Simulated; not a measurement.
# Cu4Se6Ir2, PBE: a self-consistent calculation at fixed positions

Program: an electronic-structure code (development build), plane waves with its own PAW datasets. The cell is a known structure type with other elements put in, then strained and with its atoms displaced. It was generated, and needn't be a real material.

## Input

Lengths are in Å, energies in eV and positions fractional. Keys for the starting density, mixing and convergence are left out.

```yaml
crystal:
  lattice:
    - [-0.093739, 3.800203, -0.019292]
    - [9.351628, -2.133501, 0.061095]
    - [0.792593, 0.013274, -6.73413]
  atoms:
    - { symbol: Cu, position: [0.935359, 0.928099, 0.134329] }
    - { symbol: Cu, position: [0.066189, 0.104424, 0.855703] }
    - { symbol: Se, position: [0.376195, 0.842003, 0.322869] }
    - { symbol: Se, position: [0.574339, 0.140463, 0.605427] }
    - { symbol: Se, position: [0.289353, 0.479008, 0.818436] }
    - { symbol: Se, position: [0.715232, 0.456897, 0.168969] }
    - { symbol: Cu, position: [0.342806, 0.585726, 0.408121] }
    - { symbol: Cu, position: [0.718673, 0.445748, 0.58333] }
    - { symbol: Se, position: [0.878251, 0.837841, 0.837346] }
    - { symbol: Se, position: [0.099199, 0.155321, 0.221291] }
    - { symbol: Ir, position: [0.355374, 0.714261, 0.005971] }
    - { symbol: Ir, position: [0.710203, 0.311586, 0.9456] }
kpoints:
  mp_grid: { grid: [5, 2, 3], shift: [0.5, 0.5, 0.5] }
magnetization:
  spin_polarized: false
scf:
  occupations: { method: fermi_dirac }
  lower_state_search: "off"
hamiltonian:
  pseudopotentials: { kind: paw }
  xc: pbe
basis:
  ecutwfc: 420
```

## Result

- Free energy: -83183.4576 eV per cell, -6931.9548 eV per atom (its zero depends on the PAW datasets)
- Energy extrapolated to zero smearing: -83183.3362 eV per cell
- Valence electrons: 206
- k-points at the start of the run: 15
- Spin: not polarised

Electrons near each atom are the smooth valence density's integral over a sphere (radii in Å: Cu 1.40, Se 1.40, Ir 1.40). The spheres may overlap, only waves up to 11 Å⁻¹ are summed, and the values aren't ionic charges.

| Atom | Electrons |
|---|---|
| Cu 1 | 19.09 |
| Cu 2 | 18.59 |
| Se 3 | 15.07 |
| Se 4 | 14.86 |
| Se 5 | 15.13 |
| Se 6 | 15.25 |
| Cu 7 | 18.38 |
| Cu 8 | 18.51 |
| Se 9 | 15.29 |
| Se 10 | 14.90 |
| Ir 11 | 15.93 |
| Ir 12 | 16.11 |

Long-wave Fourier components of the smooth valence density, as its integral over the cell times exp(-iG·r), in electrons:

| h k l | d, Å | Re | Im |
|---|---|---|---|
| 0 1 0 | 9.238 | -6.77 | -3.88 |
| 0 0 1 | 6.738 | 27.2 | -1.14 |
| 0 1 1 | 5.759 | 40.6 | -3.80 |
| 0 1 -1 | 5.176 | -0.81 | 8.47 |
| 0 2 0 | 4.619 | 19.3 | 5.21 |
| 0 2 1 | 4.025 | -11.5 | 17.5 |
| 1 -1 0 | 3.756 | 16.5 | 3.30 |
| 1 0 0 | 3.682 | 0.48 | 2.64 |
| 0 2 -1 | 3.626 | -21.2 | 17.1 |
| 0 0 2 | 3.369 | -6.12 | 9.49 |
| 1 -2 0 | 3.307 | 52.9 | 4.58 |
| 1 -1 -1 | 3.299 | 21.2 | 1.99 |
| 0 1 2 | 3.285 | -38.6 | 1.79 |
| 1 0 1 | 3.275 | 20.7 | 4.00 |

This state isn't known to be the ground state.
